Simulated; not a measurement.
# H2O4In2, PBE: a self-consistent calculation at fixed positions

Program: an electronic-structure code (development build), plane waves with its own PAW datasets. The cell is strained, with displaced atoms. It was generated, and needn't be a real material.

## Input

Lengths are in Å, energies in eV and positions fractional. Keys for the starting density, mixing and convergence are left out.

```yaml
crystal:
  lattice:
    - [5.223431, -0.023511, 0.010712]
    - [-0.020382, 4.45636, -0.00702]
    - [0.006659, -0.005034, 3.217299]
  atoms:
    - { symbol: H, position: [0.51163, 0.19725, 0.007799] }
    - { symbol: H, position: [0.024338, 0.781279, 0.485275] }
    - { symbol: O, position: [0.645371, 0.020202, 0.006053] }
    - { symbol: O, position: [0.136834, 0.977834, 0.505593] }
    - { symbol: O, position: [0.355867, 0.47211, 0.008851] }
    - { symbol: O, position: [0.860636, 0.527444, 0.506837] }
    - { symbol: In, position: [0.99479, 0.26006, 0.012478] }
    - { symbol: In, position: [0.492169, 0.733916, 0.506705] }
kpoints:
  mp_grid: { grid: [4, 4, 6], shift: [0.0, 0.5, 0.0] }
magnetization:
  spin_polarized: false
scf:
  occupations: { method: fermi_dirac }
  lower_state_search: "off"
hamiltonian:
  pseudopotentials: { kind: paw }
  xc: pbe
basis:
  ecutwfc: 420
```

## Result

- Free energy: -13497.7764 eV per cell, -1687.2221 eV per atom (its zero depends on the PAW datasets)
- Energy extrapolated to zero smearing: -13497.7764 eV per cell
- Valence electrons: 52
- k-points at the start of the run: 48
- Spin: not polarised

Electrons near each atom are the smooth valence density's integral over a sphere (radii in Å: H 0.66, O 0.95, In 1.40). The spheres may overlap, only waves up to 11 Å⁻¹ are summed, and the values aren't ionic charges.

| Atom | Electrons |
|---|---|
| H 1 | 0.91 |
| H 2 | 0.94 |
| O 3 | 5.86 |
| O 4 | 5.87 |
| O 5 | 5.76 |
| O 6 | 5.76 |
| In 7 | 11.81 |
| In 8 | 11.75 |

Long-wave Fourier components of the smooth valence density, as the integral over the cell of the density times exp(-iG·r), in electrons:

| h k l | d, Å | Re | Im |
|---|---|---|---|
| 1 0 0 | 5.223 | 0.37 | -0.14 |
| 0 1 0 | 4.456 | -1.25 | 0.04 |
| 1 -1 0 | 3.405 | -0.20 | 13.8 |
| 1 1 0 | 3.375 | 0.82 | -13.2 |
| 0 0 1 | 3.217 | -0.03 | -0.44 |
| 1 0 1 | 2.744 | 2.16 | 0.22 |
| 1 0 -1 | 2.734 | 2.27 | 1.00 |
| 0 1 -1 | 2.612 | 1.20 | -16.6 |
| 2 0 0 | 2.612 | 10.8 | 0.89 |
| 0 1 1 | 2.605 | -0.59 | -16.5 |
| 1 -1 1 | 2.345 | -0.42 | 11.4 |
| 1 -1 -1 | 2.333 | -1.70 | 11.3 |
| 1 1 1 | 2.329 | -1.08 | 11.2 |
| 1 1 -1 | 2.328 | -1.71 | 11.2 |

This state isn't known to be the ground state.
